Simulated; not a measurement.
# NGe2Al2, r2SCAN: a self-consistent calculation at fixed positions

Program: an electronic-structure code (development build), plane waves with its own PAW datasets. The cell is a known structure type with other elements put in, at an estimated volume. It was generated, and needn't be a real material.

## Input

Lengths are in Å, energies in eV and positions fractional. Keys for the starting density, mixing and convergence are left out.

```yaml
crystal:
  lattice:
    - [1.888631, 3.271204, 0.0]
    - [-1.888631, 3.271204, 0.0]
    - [0.0, 0.0, 6.561356]
  atoms:
    - { symbol: "N", position: [0.0, 0.0, 0.0] }
    - { symbol: Ge, position: [0.33333, 0.33334, 0.2684] }
    - { symbol: Ge, position: [0.66667, 0.66666, 0.7316] }
    - { symbol: Al, position: [0.33333, 0.33334, 0.6383] }
    - { symbol: Al, position: [0.66667, 0.66666, 0.3617] }
kpoints:
  mp_grid: { grid: [6, 6, 3], shift: [0.0, 0.0, 0.5] }
magnetization:
  spin_polarized: false
scf:
  occupations: { method: fermi_dirac }
  lower_state_search: "off"
hamiltonian:
  pseudopotentials: { kind: paw }
  xc: r2scan
basis:
  ecutwfc: 500
```

## Result

- Free energy: -10064.1015 eV per cell, -2012.8203 eV per atom (its zero depends on the PAW datasets)
- Energy extrapolated to zero smearing: -10064.0611 eV per cell
- Valence electrons: 39
- k-points at the start of the run: 17
- Spin: not polarised

Electrons near each atom are the smooth valence density's integral over a sphere (radii in Å: N 1.02, Ge 1.40, Al 1.40). The spheres may overlap, only waves up to 11 Å⁻¹ are summed, and the values aren't ionic charges.

| Atom | Electrons |
|---|---|
| N 1 | 4.26 |
| Ge 2 | 13.36 |
| Ge 3 | 13.36 |
| Al 4 | 2.65 |
| Al 5 | 2.65 |

Long-wave Fourier components of the smooth valence density, as its integral over the cell times exp(-iG·r), in electrons:

| h k l | d, Å | Re | Im |
|---|---|---|---|
| 0 0 1 | 6.561 | -1.04 | 0.00 |
| 0 0 2 | 3.281 | -16.5 | 0.00 |
| 1 0 0 | 3.271 | -7.33 | 0.00 |
| 1 1 0 | 3.271 | -7.33 | 0.00 |
| 0 1 0 | 3.271 | -7.33 | 0.00 |
| 1 0 1 | 2.928 | -11.1 | 0.00 |
| 1 0 -1 | 2.928 | 20.6 | 0.00 |
| 1 1 1 | 2.928 | 20.6 | 0.00 |
| 1 1 -1 | 2.928 | -11.1 | 0.00 |
| 0 1 1 | 2.928 | -11.1 | 0.00 |
| 0 1 -1 | 2.928 | 20.6 | 0.00 |
| 0 1 2 | 2.316 | 13.7 | 0.00 |
| 0 1 -2 | 2.316 | 7.02 | 0.00 |
| 1 0 2 | 2.316 | 13.7 | 0.00 |

This state isn't known to be the ground state.
